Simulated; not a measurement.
# SeEr4, r2SCAN: a self-consistent calculation at fixed positions

Program: an electronic-structure code (development build), plane waves with its own PAW datasets. The system is an isolated atom, molecule or cluster in a periodic box.

## Input

Lengths are in Å, energies in eV and positions fractional. Keys for the starting density, mixing and convergence are left out.

```yaml
crystal:
  lattice:
    - [14.420571, 0.0, 0.0]
    - [0.0, 14.420571, 0.0]
    - [0.0, 0.0, 14.420571]
  atoms:
    - { symbol: Se, position: [0.5, 0.5, 0.5] }
    - { symbol: Er, position: [0.629695608, 0.629695608, 0.559661334] }
    - { symbol: Er, position: [0.629695608, 0.370304392, 0.559661334] }
    - { symbol: Er, position: [0.370304392, 0.370304392, 0.559661334] }
    - { symbol: Er, position: [0.370304392, 0.629695608, 0.559661334] }
kpoints:
  mp_grid: { grid: [1, 1, 1], shift: [0.0, 0.0, 0.0] }
magnetization:
  spin_polarized: false
scf:
  occupations: { method: fermi_dirac }
hamiltonian:
  pseudopotentials: { kind: paw }
  xc: r2scan
basis:
  ecutwfc: 500
```

## Result

- Free energy: -53860.9272 eV per cell, -10772.1854 eV per atom (its zero depends on the PAW datasets)
- Energy extrapolated to zero smearing: -53860.1169 eV per cell
- Valence electrons: 104
- k-points at the start of the run: 1 (the crystal's symmetry wasn't imposed)
- Spin: not polarised

Electrons near each atom are the smooth valence density's integral over a sphere (radii in Å: Se 1.40, Er 1.40). The spheres may overlap, only waves up to 11 Å⁻¹ are summed, and the values aren't ionic charges.

| Atom | Electrons |
|---|---|
| Se 1 | 15.25 |
| Er 2 | 19.93 |
| Er 3 | 19.93 |
| Er 4 | 19.93 |
| Er 5 | 19.93 |

Long-wave Fourier components of the smooth valence density, as its integral over the cell times exp(-iG·r), in electrons:

| h k l | d, Å | Re | Im |
|---|---|---|---|
| 0 0 1 | 14.421 | -95.5 | 31.5 |
| 0 1 0 | 14.421 | -74.6 | 0.00 |
| 1 0 0 | 14.421 | -74.6 | 0.00 |
| 0 1 1 | 10.197 | 68.9 | -21.1 |
| 0 1 -1 | 10.197 | 68.9 | 21.1 |
| 1 0 1 | 10.197 | 68.9 | -21.1 |
| 1 0 -1 | 10.197 | 68.9 | 21.1 |
| 1 1 0 | 10.197 | 54.8 | 0.00 |
| 1 -1 0 | 10.197 | 54.8 | 0.00 |
| 1 1 1 | 8.326 | -51.0 | 14.1 |
| 1 1 -1 | 8.326 | -51.0 | -14.1 |
| 1 -1 1 | 8.326 | -51.0 | 14.1 |
| 1 -1 -1 | 8.326 | -51.0 | -14.1 |
| 0 0 2 | 7.210 | 73.4 | -54.6 |

This state isn't known to be the ground state.
